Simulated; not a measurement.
# TeCu2Na2S6, a composed functional: a self-consistent calculation at fixed positions

Program: an electronic-structure code (development build), plane waves with its own PAW datasets. The cell is a known structure type with other elements put in, at an estimated volume. It was generated, and needn't be a real material.

## Input

Lengths are in Å, energies in eV and positions fractional. Keys for the starting density, mixing and convergence are left out.

```yaml
crystal:
  lattice:
    - [3.31914397, 5.04633963, 0.0]
    - [3.31914397, -5.04633963, 0.0]
    - [2.78119588, 0.0, -6.32374951]
  atoms:
    - { symbol: Te, position: [0.0, 0.0, 0.0] }
    - { symbol: Cu, position: [0.66475, 0.33525, 0.0] }
    - { symbol: Cu, position: [0.33525, 0.66475, 0.0] }
    - { symbol: Na, position: [0.18392, 0.81608, 0.5] }
    - { symbol: Na, position: [0.81608, 0.18392, 0.5] }
    - { symbol: S, position: [0.3568, 0.0304, 0.7879] }
    - { symbol: S, position: [0.9696, 0.6432, 0.2121] }
    - { symbol: S, position: [0.6432, 0.9696, 0.2121] }
    - { symbol: S, position: [0.0304, 0.3568, 0.7879] }
    - { symbol: S, position: [0.7574, 0.7574, 0.836] }
    - { symbol: S, position: [0.2426, 0.2426, 0.164] }
kpoints:
  mp_grid: { grid: [4, 4, 3], shift: [0.0, 0.0, 0.5] }
magnetization:
  spin_polarized: false
scf:
  occupations: { method: fermi_dirac }
  lower_state_search: "off"
hamiltonian:
  pseudopotentials: { kind: paw }
  xc: { exchange: r2scan, correlation: pbe }
basis:
  ecutwfc: 500
```

## Result

- Free energy: -28670.5232 eV per cell, -2606.4112 eV per atom (its zero depends on the PAW datasets)
- Energy extrapolated to zero smearing: -28670.4612 eV per cell
- Valence electrons: 108
- k-points at the start of the run: 17
- Spin: not polarised

Electrons near each atom are the smooth valence density's integral over a sphere (radii in Å: Te 1.40, Cu 1.40, Na 1.40, S 1.32). The spheres may overlap, only waves up to 11 Å⁻¹ are summed, and the values aren't ionic charges.

| Atom | Electrons |
|---|---|
| Te 1 | 14.96 |
| Cu 2 | 18.68 |
| Cu 3 | 18.68 |
| Na 4 | 8.34 |
| Na 5 | 8.34 |
| S 6 | 5.60 |
| S 7 | 5.60 |
| S 8 | 5.60 |
| S 9 | 5.60 |
| S 10 | 5.57 |
| S 11 | 5.57 |

Long-wave Fourier components of the smooth valence density, as its integral over the cell times exp(-iG·r), in electrons:

| h k l | d, Å | Re | Im |
|---|---|---|---|
| 0 0 1 | 6.324 | 42.6 | 0.00 |
| 0 1 0 | 5.206 | 5.38 | 0.00 |
| 1 0 0 | 5.206 | 5.38 | 0.00 |
| 1 -1 0 | 5.046 | -13.5 | 0.00 |
| 0 1 1 | 4.941 | -9.23 | 0.00 |
| 1 0 1 | 4.941 | -9.23 | 0.00 |
| 1 -1 1 | 3.944 | 7.76 | 0.00 |
| 1 -1 -1 | 3.944 | 7.76 | 0.00 |
| 0 1 -1 | 3.474 | -11.0 | 0.00 |
| 1 0 -1 | 3.474 | -11.0 | 0.00 |
| 1 1 1 | 3.307 | 28.2 | 0.00 |
| 0 1 2 | 3.244 | -4.73 | 0.00 |
| 1 0 2 | 3.244 | -4.73 | 0.00 |
| 0 0 2 | 3.162 | 40.0 | 0.00 |

This state isn't known to be the ground state.
